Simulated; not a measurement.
# Fe4P4, r2SCAN: a self-consistent calculation at fixed positions

Program: an electronic-structure code (development build), plane waves with its own PAW datasets. The cell matches entry 9008932 of the Crystallography Open Database, at 1.000 times its volume per atom.

## Input

Lengths are in Å, energies in eV and positions fractional. Keys for the starting density, mixing and convergence are left out.

```yaml
crystal:
  lattice:
    - [5.79276005, 0.0, 0.0]
    - [0.0, 5.18678515, 0.0]
    - [0.0, 0.0, 3.09287189]
  atoms:
    - { symbol: Fe, position: [0.2, 0.005, 0.25] }
    - { symbol: Fe, position: [0.8, 0.995, 0.75] }
    - { symbol: Fe, position: [0.7, 0.495, 0.75] }
    - { symbol: Fe, position: [0.3, 0.505, 0.25] }
    - { symbol: P, position: [0.57, 0.19, 0.25] }
    - { symbol: P, position: [0.43, 0.81, 0.75] }
    - { symbol: P, position: [0.07, 0.31, 0.75] }
    - { symbol: P, position: [0.93, 0.69, 0.25] }
kpoints:
  mp_grid: { grid: [3, 4, 6], shift: [0.5, 0.5, 0.0] }
magnetization:
  spin_polarized: false
scf:
  occupations: { method: fermi_dirac }
  lower_state_search: "off"
hamiltonian:
  pseudopotentials: { kind: paw }
  xc: r2scan
basis:
  ecutwfc: 500
```

## Result

- Free energy: -20983.1065 eV per cell, -2622.8883 eV per atom (its zero depends on the PAW datasets)
- Energy extrapolated to zero smearing: -20982.9968 eV per cell
- Valence electrons: 84
- k-points at the start of the run: 16
- Spin: not polarised

Electrons near each atom are the smooth valence density's integral over a sphere (radii in Å: Fe 1.40, P 1.39). The spheres may overlap, only waves up to 11 Å⁻¹ are summed, and the values aren't ionic charges.

| Atom | Electrons |
|---|---|
| Fe 1 | 16.51 |
| Fe 2 | 16.51 |
| Fe 3 | 16.51 |
| Fe 4 | 16.51 |
| P 5 | 5.15 |
| P 6 | 5.15 |
| P 7 | 5.15 |
| P 8 | 5.15 |

Long-wave Fourier components of the smooth valence density, as its integral over the cell times exp(-iG·r), in electrons:

| h k l | d, Å | Re | Im |
|---|---|---|---|
| 1 1 0 | 3.864 | 12.5 | 0.00 |
| 1 -1 0 | 3.864 | 12.5 | 0.00 |
| 2 0 0 | 2.896 | -32.4 | 0.00 |
| 1 0 1 | 2.728 | -38.9 | 0.00 |
| 1 0 -1 | 2.728 | 38.9 | 0.00 |
| 0 2 0 | 2.593 | 38.3 | 0.00 |
| 2 1 0 | 2.529 | -3.84 | 0.00 |
| 2 -1 0 | 2.529 | 3.84 | 0.00 |
| 1 1 1 | 2.415 | 2.76 | 0.00 |
| 1 1 -1 | 2.415 | -2.76 | 0.00 |
| 1 -1 1 | 2.415 | -2.76 | 0.00 |
| 1 -1 -1 | 2.415 | 2.76 | 0.00 |
| 1 2 0 | 2.367 | -1.29 | 0.00 |
| 1 -2 0 | 2.367 | 1.29 | 0.00 |

This state isn't known to be the ground state.
